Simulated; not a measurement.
# O2Bi2F2Ca2, PBE: a self-consistent calculation at fixed positions

Program: an electronic-structure code (development build), plane waves with its own PAW datasets. The cell is strained, with displaced atoms. It was generated, and needn't be a real material.

## Input

Lengths are in Å, energies in eV and positions fractional. Keys for the starting density, mixing and convergence are left out.

```yaml
crystal:
  lattice:
    - [2.69863, 2.707698, 0.008754]
    - [2.696818, -2.705886, -0.010514]
    - [0.004464, -0.048853, -13.692558]
  atoms:
    - { symbol: O, position: [0.256857, 0.219896, 0.999346] }
    - { symbol: O, position: [0.686003, 0.770863, 0.998675] }
    - { symbol: Bi, position: [0.260643, 0.690626, 0.914867] }
    - { symbol: Bi, position: [0.727244, 0.227558, 0.079698] }
    - { symbol: F, position: [0.275508, 0.180752, 0.506972] }
    - { symbol: F, position: [0.752274, 0.822122, 0.508376] }
    - { symbol: Ca, position: [0.238599, 0.656472, 0.591715] }
    - { symbol: Ca, position: [0.729925, 0.207141, 0.394827] }
kpoints:
  mp_grid: { grid: [5, 5, 2], shift: [0.5, 0.5, 0.0] }
magnetization:
  spin_polarized: false
scf:
  occupations: { method: cold, width: 0.113 }
  lower_state_search: "off"
hamiltonian:
  pseudopotentials: { kind: paw }
  xc: pbe
basis:
  ecutwfc: 420
```

## Result

- Free energy: -31178.7745 eV per cell, -3897.3468 eV per atom (its zero depends on the PAW datasets)
- Energy extrapolated to zero smearing: -31178.7746 eV per cell
- Valence electrons: 76
- k-points at the start of the run: 26
- Spin: not polarised

Electrons near each atom are the smooth valence density's integral over a sphere (radii in Å: O 0.95, Bi 1.40, F 0.96, Ca 1.40). The spheres may overlap, only waves up to 11 Å⁻¹ are summed, and the values aren't ionic charges.

| Atom | Electrons |
|---|---|
| O 1 | 5.77 |
| O 2 | 5.80 |
| Bi 3 | 12.94 |
| Bi 4 | 12.93 |
| F 5 | 6.75 |
| F 6 | 6.75 |
| Ca 7 | 8.49 |
| Ca 8 | 8.43 |

Long-wave Fourier components of the smooth valence density, as its integral over the cell times exp(-iG·r), in electrons:

| h k l | d, Å | Re | Im |
|---|---|---|---|
| 0 0 1 | 13.692 | 7.48 | 0.50 |
| 0 0 2 | 6.846 | 43.2 | -0.17 |
| 0 0 3 | 4.564 | 2.31 | 2.55 |
| 1 0 0 | 3.823 | -5.48 | -0.44 |
| 0 1 0 | 3.820 | 2.77 | -1.35 |
| 1 0 -1 | 3.686 | -19.2 | -0.96 |
| 0 1 1 | 3.685 | -19.4 | -5.28 |
| 1 0 1 | 3.678 | 13.8 | 1.05 |
| 0 1 -1 | 3.675 | 11.9 | 4.94 |
| 0 0 4 | 3.423 | 3.16 | -4.26 |
| 1 0 -2 | 3.344 | -7.48 | -0.28 |
| 0 1 2 | 3.344 | 0.47 | 0.19 |
| 1 0 2 | 3.331 | -0.10 | -1.32 |
| 0 1 -2 | 3.328 | 8.80 | -0.51 |

This state isn't known to be the ground state.
